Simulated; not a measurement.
# Ca2Cl2F2, r2SCAN: a self-consistent calculation at fixed positions

Program: an electronic-structure code (development build), plane waves with its own PAW datasets. The cell is strained, with displaced atoms. It was generated, and needn't be a real material.

## Input

Lengths are in Å, energies in eV and positions fractional. Keys for the starting density, mixing and convergence are left out.

```yaml
crystal:
  lattice:
    - [3.949146, 0.032846, 0.003757]
    - [0.032846, 4.043991, -0.040528]
    - [0.006578, -0.07096, 6.969888]
  atoms:
    - { symbol: Ca, position: [0.288841, 0.196405, 0.191155] }
    - { symbol: Ca, position: [0.755875, 0.71721, 0.809374] }
    - { symbol: Cl, position: [0.274193, 0.270194, 0.62958] }
    - { symbol: Cl, position: [0.770052, 0.777939, 0.350318] }
    - { symbol: F, position: [0.746491, 0.245875, 0.004853] }
    - { symbol: F, position: [0.227258, 0.7066, 0.01012] }
kpoints:
  mp_grid: { grid: [5, 5, 3], shift: [0.0, 0.0, 0.0] }
magnetization:
  spin_polarized: false
scf:
  occupations: { method: cold, width: 0.0228 }
  lower_state_search: "off"
hamiltonian:
  pseudopotentials: { kind: paw }
  xc: r2scan
basis:
  ecutwfc: 500
```

## Result

- Free energy: -7444.8376 eV per cell, -1240.8063 eV per atom (its zero depends on the PAW datasets)
- Energy extrapolated to zero smearing: -7444.8376 eV per cell
- Valence electrons: 48
- k-points at the start of the run: 38
- Spin: not polarised

Electrons near each atom are the smooth valence density's integral over a sphere (radii in Å: Ca 1.40, Cl 1.28, F 0.96). The spheres may overlap, only waves up to 11 Å⁻¹ are summed, and the values aren't ionic charges.

| Atom | Electrons |
|---|---|
| Ca 1 | 8.39 |
| Ca 2 | 8.31 |
| Cl 3 | 6.25 |
| Cl 4 | 6.27 |
| F 5 | 6.76 |
| F 6 | 6.75 |

Long-wave Fourier components of the smooth valence density, as its integral over the cell times exp(-iG·r), in electrons:

| h k l | d, Å | Re | Im |
|---|---|---|---|
| 0 0 1 | 6.969 | 11.8 | -1.19 |
| 0 1 0 | 4.043 | -0.42 | -0.04 |
| 1 0 0 | 3.949 | -0.77 | 0.27 |
| 0 1 -1 | 3.528 | 3.20 | 4.40 |
| 0 0 2 | 3.484 | 1.10 | -1.29 |
| 0 1 1 | 3.467 | -5.69 | -3.77 |
| 1 0 1 | 3.439 | -4.70 | 1.19 |
| 1 0 -1 | 3.432 | 5.46 | -0.13 |
| 1 1 0 | 2.848 | -6.56 | 2.93 |
| 1 -1 0 | 2.802 | 5.26 | -3.38 |
| 0 1 -2 | 2.666 | 10.0 | -0.24 |
| 1 1 -1 | 2.648 | 9.16 | 0.99 |
| 1 1 1 | 2.625 | 10.3 | 0.64 |
| 1 0 2 | 2.615 | -11.1 | 0.94 |

This state isn't known to be the ground state.
